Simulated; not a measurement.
# Y2Cd4, PBE: a self-consistent calculation at fixed positions

Program: an electronic-structure code (development build), plane waves with its own PAW datasets. The cell is a slab in vacuum. It was generated, and needn't be a real material.

## Input

Lengths are in Å, energies in eV and positions fractional. Keys for the starting density, mixing and convergence are left out.

```yaml
crystal:
  lattice:
    - [4.588965, 0.0, 0.0]
    - [-0.006812, 3.400107, 0.0]
    - [0.0, 0.0, 15.713506]
  atoms:
    - { symbol: "Y", position: [0.631827, 0.011645, 0.219722] }
    - { symbol: "Y", position: [0.076721, 0.000864, 0.462188] }
    - { symbol: Cd, position: [0.632004, 0.572351, 0.04588] }
    - { symbol: Cd, position: [0.10243, 0.452603, 0.287995] }
    - { symbol: Cd, position: [0.040332, 0.488495, 0.118006] }
    - { symbol: Cd, position: [0.545785, 0.515271, 0.39369] }
kpoints:
  mp_grid: { grid: [4, 5, 1], shift: [0.5, 0.5, 0.0] }
magnetization:
  spin_polarized: false
scf:
  occupations: { method: fermi_dirac }
  lower_state_search: "off"
hamiltonian:
  pseudopotentials: { kind: paw }
  xc: pbe
basis:
  ecutwfc: 420
```

## Result

- Free energy: -40712.6286 eV per cell, -6785.4381 eV per atom (its zero depends on the PAW datasets)
- Energy extrapolated to zero smearing: -40712.5647 eV per cell
- Valence electrons: 102
- k-points at the start of the run: 10
- Spin: not polarised

Electrons near each atom are the smooth valence density's integral over a sphere (radii in Å: Y 1.40, Cd 1.40). The spheres may overlap, only waves up to 11 Å⁻¹ are summed, and the values aren't ionic charges.

| Atom | Electrons |
|---|---|
| Y 1 | 8.99 |
| Y 2 | 8.88 |
| Cd 3 | 18.99 |
| Cd 4 | 19.04 |
| Cd 5 | 19.16 |
| Cd 6 | 18.97 |

Long-wave Fourier components of the smooth valence density, as the integral over the cell of the density times exp(-iG·r), in electrons:

| h k l | d, Å | Re | Im |
|---|---|---|---|
| 0 0 1 | 15.713 | 4.96 | -63.1 |
| 0 0 2 | 7.857 | 4.63 | -1.09 |
| 0 0 3 | 5.238 | 8.63 | -28.1 |
| 1 0 0 | 4.589 | 3.74 | 4.95 |
| 1 0 1 | 4.405 | 1.79 | 4.21 |
| 1 0 -1 | 4.405 | 4.67 | 18.7 |
| 1 0 2 | 3.963 | -6.73 | -2.39 |
| 1 0 -2 | 3.963 | -18.4 | 24.8 |
| 0 0 4 | 3.928 | -5.03 | -12.3 |
| 1 0 3 | 3.452 | -4.88 | 15.6 |
| 1 0 -3 | 3.452 | -25.0 | -6.03 |
| 0 1 0 | 3.400 | -44.2 | 1.96 |
| 0 1 1 | 3.323 | -15.3 | 33.6 |
| 0 1 -1 | 3.323 | -10.2 | -23.3 |

This state isn't known to be the ground state.
